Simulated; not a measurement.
# O4S2Sc4, a composed functional: a self-consistent calculation at fixed positions

Program: an electronic-structure code (development build), plane waves with its own PAW datasets. The cell is strained, with displaced atoms. It was generated, and needn't be a real material.

## Input

Lengths are in Å, energies in eV and positions fractional. Keys for the starting density, mixing and convergence are left out.

```yaml
crystal:
  lattice:
    - [1.806499, 3.108921, 0.007833]
    - [-1.773036, 3.089601, 0.018239]
    - [-0.037014, 0.053541, 12.572532]
  atoms:
    - { symbol: O, position: [0.309772, 0.318794, 0.066475] }
    - { symbol: O, position: [0.655429, 0.662966, 0.554171] }
    - { symbol: O, position: [0.326263, 0.305729, 0.430777] }
    - { symbol: O, position: [0.650138, 0.691774, 0.93395] }
    - { symbol: S, position: [0.997572, 0.034587, 0.248363] }
    - { symbol: S, position: [0.023525, 0.993551, 0.749134] }
    - { symbol: Sc, position: [0.363346, 0.322221, 0.891905] }
    - { symbol: Sc, position: [0.666916, 0.662498, 0.391554] }
    - { symbol: Sc, position: [0.366839, 0.323501, 0.609313] }
    - { symbol: Sc, position: [0.646475, 0.692299, 0.104275] }
kpoints:
  mp_grid: { grid: [6, 6, 2], shift: [0.5, 0.5, 0.0] }
magnetization:
  spin_polarized: false
scf:
  occupations: { method: cold, width: 0.0148 }
  lower_state_search: "off"
hamiltonian:
  pseudopotentials: { kind: paw }
  xc:
    exchange: { pbe: { weight: 1.0, kappa: 0.984, mu: 0.1267 } }
    correlation: pbesol
basis:
  ecutwfc: 420
```

## Result

- Free energy: -12489.8130 eV per cell, -1248.9813 eV per atom (its zero depends on the PAW datasets)
- Energy extrapolated to zero smearing: -12489.8130 eV per cell
- Valence electrons: 80
- k-points at the start of the run: 36
- Spin: not polarised

Electrons near each atom are the smooth valence density's integral over a sphere (radii in Å: O 0.95, S 1.32, Sc 1.40). The spheres may overlap, only waves up to 11 Å⁻¹ are summed, and the values aren't ionic charges.

| Atom | Electrons |
|---|---|
| O 1 | 5.72 |
| O 2 | 5.71 |
| O 3 | 5.70 |
| O 4 | 5.72 |
| S 5 | 5.42 |
| S 6 | 5.43 |
| Sc 7 | 9.82 |
| Sc 8 | 9.91 |
| Sc 9 | 9.71 |
| Sc 10 | 9.88 |

Long-wave Fourier components of the smooth valence density, as the integral over the cell of the density times exp(-iG·r), in electrons:

| h k l | d, Å | Re | Im |
|---|---|---|---|
| 0 0 1 | 12.572 | 0.11 | -0.34 |
| 0 0 2 | 6.286 | 13.7 | 0.68 |
| 0 0 3 | 4.191 | -0.16 | -0.92 |
| 0 0 4 | 3.143 | -18.4 | -0.18 |
| 1 0 0 | 3.114 | -19.4 | -0.16 |
| 1 1 0 | 3.099 | -16.7 | -1.45 |
| 0 1 0 | 3.085 | -13.4 | -0.81 |
| 1 0 -1 | 3.023 | -6.96 | 0.61 |
| 1 0 1 | 3.022 | 6.58 | -2.13 |
| 1 1 1 | 3.015 | -9.74 | 2.31 |
| 1 1 -1 | 3.003 | 7.64 | -1.48 |
| 0 1 1 | 3.003 | 8.14 | 0.74 |
| 0 1 -1 | 2.990 | -5.64 | 0.82 |
| 1 0 -2 | 2.792 | -13.0 | 0.81 |

This state isn't known to be the ground state.
